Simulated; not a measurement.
# La2Fe8P6As, PBE: a self-consistent calculation at fixed positions

Program: an electronic-structure code (development build), plane waves with its own PAW datasets. The cell is a crystal's, with a point defect. It was generated, and needn't be a real material.

## Input

Lengths are in Å, energies in eV and positions fractional. Keys for the starting density, mixing and convergence are left out.

```yaml
crystal:
  lattice:
    - [6.102923, 0.208342, -0.00661]
    - [0.208342, 5.811273, 0.105005]
    - [-0.008398, 0.133395, 7.571383]
  atoms:
    - { symbol: La, position: [0.266846, 0.242693, 0.019065] }
    - { symbol: La, position: [0.76518, 0.779158, 0.98697] }
    - { symbol: Fe, position: [0.483433, 0.025961, 0.672065] }
    - { symbol: Fe, position: [0.489707, 0.469367, 0.672991] }
    - { symbol: Fe, position: [0.021672, 0.473932, 0.666489] }
    - { symbol: Fe, position: [0.006249, 0.007133, 0.68981] }
    - { symbol: Fe, position: [0.962476, 0.99741, 0.317626] }
    - { symbol: Fe, position: [0.002932, 0.497936, 0.318233] }
    - { symbol: Fe, position: [0.527977, 0.524325, 0.320174] }
    - { symbol: Fe, position: [0.523821, 0.989178, 0.334421] }
    - { symbol: P, position: [0.718496, 0.218662, 0.842542] }
    - { symbol: P, position: [0.264073, 0.761455, 0.846087] }
    - { symbol: P, position: [0.249435, 0.763624, 0.17916] }
    - { symbol: P, position: [0.7467, 0.222979, 0.152142] }
    - { symbol: P, position: [0.261698, 0.247929, 0.472376] }
    - { symbol: P, position: [0.768452, 0.759025, 0.510911] }
    - { symbol: As, position: [0.226638, 0.746334, 0.531062] }
kpoints:
  mp_grid: { grid: [3, 3, 3], shift: [0.5, 0.0, 0.0] }
magnetization:
  spin_polarized: false
scf:
  occupations: { method: fermi_dirac }
  lower_state_search: "off"
hamiltonian:
  pseudopotentials: { kind: paw }
  xc: pbe
basis:
  ecutwfc: 420
```

## Result

- Free energy: -57738.4622 eV per cell, -3396.3801 eV per atom (its zero depends on the PAW datasets)
- Energy extrapolated to zero smearing: -57738.1234 eV per cell
- Valence electrons: 195
- k-points at the start of the run: 14
- Spin: not polarised

Electrons near each atom are the smooth valence density's integral over a sphere (radii in Å: La 1.40, Fe 1.40, P 1.39, As 1.40). The spheres may overlap, only waves up to 11 Å⁻¹ are summed, and the values aren't ionic charges.

| Atom | Electrons |
|---|---|
| La 1 | 8.25 |
| La 2 | 8.30 |
| Fe 3 | 15.94 |
| Fe 4 | 15.81 |
| Fe 5 | 15.75 |
| Fe 6 | 15.89 |
| Fe 7 | 15.98 |
| Fe 8 | 15.72 |
| Fe 9 | 15.65 |
| Fe 10 | 15.91 |
| P 11 | 4.88 |
| P 12 | 4.76 |
| P 13 | 4.74 |
| P 14 | 4.89 |
| P 15 | 4.80 |
| P 16 | 4.76 |
| As 17 | 14.59 |

Long-wave Fourier components of the smooth valence density, as its integral over the cell times exp(-iG·r), in electrons:

| h k l | d, Å | Re | Im |
|---|---|---|---|
| 0 0 1 | 7.568 | -48.6 | 1.26 |
| 1 0 0 | 6.091 | 0.80 | -10.4 |
| 0 1 0 | 5.798 | 4.24 | 8.22 |
| 1 0 -1 | 4.755 | -11.0 | 12.0 |
| 1 0 1 | 4.736 | 10.6 | 10.9 |
| 0 1 1 | 4.684 | 8.49 | -8.84 |
| 0 1 -1 | 4.525 | -2.24 | -11.8 |
| 1 1 0 | 4.355 | 3.44 | 9.01 |
| 1 -1 0 | 4.060 | -4.34 | 2.64 |
| 1 1 1 | 3.814 | -10.9 | 1.79 |
| 0 0 2 | 3.784 | -39.5 | -4.60 |
| 1 1 -1 | 3.736 | -5.03 | -4.75 |
| 1 -1 -1 | 3.620 | 7.39 | 0.76 |
| 1 -1 1 | 3.537 | 19.7 | -1.97 |

This state isn't known to be the ground state.
